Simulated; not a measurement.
# Ga7Cu4, PBE: a self-consistent calculation at fixed positions

Program: an electronic-structure code (development build), plane waves with its own PAW datasets. The cell is a crystal's, with a point defect. It was generated, and needn't be a real material.

## Input

Lengths are in Å, energies in eV and positions fractional. Keys for the starting density, mixing and convergence are left out.

```yaml
crystal:
  lattice:
    - [5.703372, 0.118702, -0.073818]
    - [0.118702, 5.817497, 0.030393]
    - [2.775533, 0.090705, 5.983862]
  atoms:
    - { symbol: Ga, position: [0.104082, 0.255717, 0.290599] }
    - { symbol: Ga, position: [0.096539, 0.750947, 0.302276] }
    - { symbol: Ga, position: [0.597215, 0.251854, 0.289999] }
    - { symbol: Ga, position: [0.602707, 0.749561, 0.29738] }
    - { symbol: Ga, position: [0.417129, 0.262376, 0.706719] }
    - { symbol: Ga, position: [0.396943, 0.758135, 0.700392] }
    - { symbol: Ga, position: [0.896392, 0.735343, 0.700105] }
    - { symbol: Cu, position: [0.004869, 0.010434, 0.996442] }
    - { symbol: Cu, position: [0.002981, 0.499276, 0.995245] }
    - { symbol: Cu, position: [0.494479, 0.001104, 0.008929] }
    - { symbol: Cu, position: [0.507011, 0.508482, 0.005388] }
kpoints:
  mp_grid: { grid: [4, 3, 3], shift: [0.0, 0.5, 0.5] }
magnetization:
  spin_polarized: false
scf:
  occupations: { method: fermi_dirac }
  lower_state_search: "off"
hamiltonian:
  pseudopotentials: { kind: paw }
  xc: pbe
basis:
  ecutwfc: 420
```

## Result

- Free energy: -52981.2002 eV per cell, -4816.4727 eV per atom (its zero depends on the PAW datasets)
- Energy extrapolated to zero smearing: -52981.1131 eV per cell
- Valence electrons: 167
- k-points at the start of the run: 19
- Spin: not polarised

Electrons near each atom are the smooth valence density's integral over a sphere (radii in Å: Ga 1.40, Cu 1.40). The spheres may overlap, only waves up to 11 Å⁻¹ are summed, and the values aren't ionic charges.

| Atom | Electrons |
|---|---|
| Ga 1 | 11.86 |
| Ga 2 | 12.00 |
| Ga 3 | 12.01 |
| Ga 4 | 12.02 |
| Ga 5 | 11.88 |
| Ga 6 | 11.99 |
| Ga 7 | 11.93 |
| Cu 8 | 18.36 |
| Cu 9 | 18.43 |
| Cu 10 | 18.46 |
| Cu 11 | 18.48 |

Long-wave Fourier components of the smooth valence density, as its integral over the cell times exp(-iG·r), in electrons:

| h k l | d, Å | Re | Im |
|---|---|---|---|
| 0 0 1 | 6.019 | 47.1 | -12.0 |
| 0 1 0 | 5.814 | -1.90 | 11.1 |
| 1 0 0 | 5.203 | -9.79 | -6.27 |
| 1 0 1 | 5.100 | 7.70 | -5.79 |
| 0 1 1 | 4.205 | -9.71 | -6.52 |
| 0 1 -1 | 4.158 | 10.5 | -4.02 |
| 1 1 0 | 3.942 | -6.50 | 5.62 |
| 1 1 1 | 3.916 | -6.04 | -10.2 |
| 1 -1 0 | 3.815 | 5.09 | -9.21 |
| 1 -1 1 | 3.757 | 7.24 | 7.26 |
| 1 0 -1 | 3.322 | -2.55 | 6.51 |
| 1 0 2 | 3.241 | 5.35 | 12.1 |
| 0 0 2 | 3.010 | 5.21 | 3.02 |
| 0 2 0 | 2.907 | -4.90 | -1.92 |

This state isn't known to be the ground state.
